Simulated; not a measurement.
# Te2LuK, a composed functional: a self-consistent calculation at fixed positions

Program: an electronic-structure code (development build), plane waves with its own PAW datasets. The cell is a known structure type with other elements put in, at an estimated volume, with no exact symmetry. It was generated, and needn't be a real material.

## Input

Lengths are in Å, energies in eV and positions fractional. Keys for the starting density, mixing and convergence are left out.

```yaml
crystal:
  lattice:
    - [4.14666804, -0.00950342, 0.0514712]
    - [-2.08156487, 3.61472366, -0.0623368]
    - [0.10359959, -2.48720562, 8.00705163]
  atoms:
    - { symbol: Te, position: [0.231794, 0.462565, 0.697282] }
    - { symbol: Te, position: [0.753167, 0.531107, 0.300476] }
    - { symbol: Lu, position: [0.514297, 0.009053, 0.49967] }
    - { symbol: K, position: [0.011622, 0.992513, 0.997286] }
kpoints:
  mp_grid: { grid: [5, 5, 3], shift: [0.0, 0.0, 0.5] }
magnetization:
  spin_polarized: false
scf:
  occupations: { method: gaussian, width: 0.1754 }
  lower_state_search: "off"
hamiltonian:
  pseudopotentials: { kind: paw }
  xc: { exchange: rpw86, correlation: pbe }
basis:
  ecutwfc: 420
```

## Result

- Free energy: -30425.7886 eV per cell, -7606.4471 eV per atom (its zero depends on the PAW datasets)
- Energy extrapolated to zero smearing: -30425.7886 eV per cell
- Valence electrons: 66
- k-points at the start of the run: 38
- Spin: not polarised

Electrons near each atom are the smooth valence density's integral over a sphere (radii in Å: Te 1.40, Lu 1.40, K 1.40). The spheres may overlap, only waves up to 11 Å⁻¹ are summed, and the values aren't ionic charges.

| Atom | Electrons |
|---|---|
| Te 1 | 14.37 |
| Te 2 | 14.36 |
| Lu 3 | 23.01 |
| K 4 | 7.86 |

Long-wave Fourier components of the smooth valence density, as its integral over the cell times exp(-iG·r), in electrons:

| h k l | d, Å | Re | Im |
|---|---|---|---|
| 0 0 1 | 7.980 | -24.7 | 0.02 |
| 0 0 2 | 3.990 | 7.23 | 0.03 |
| 0 1 -1 | 3.580 | -10.6 | 1.32 |
| 1 0 0 | 3.555 | -11.5 | 1.34 |
| 1 -1 0 | 3.545 | -9.79 | 0.02 |
| 1 -1 1 | 3.479 | 3.21 | -1.89 |
| 0 1 0 | 3.437 | 3.41 | -1.20 |
| 1 0 -1 | 3.427 | 3.58 | -3.03 |
| 0 1 -2 | 3.119 | 40.5 | -0.90 |
| 1 0 1 | 3.093 | 40.5 | -0.84 |
| 1 -1 -1 | 3.044 | 39.4 | -0.95 |
| 1 -1 2 | 2.923 | -3.15 | 0.44 |
| 1 0 -2 | 2.856 | -1.90 | 1.39 |
| 0 1 1 | 2.855 | -2.56 | 1.48 |

This state isn't known to be the ground state.
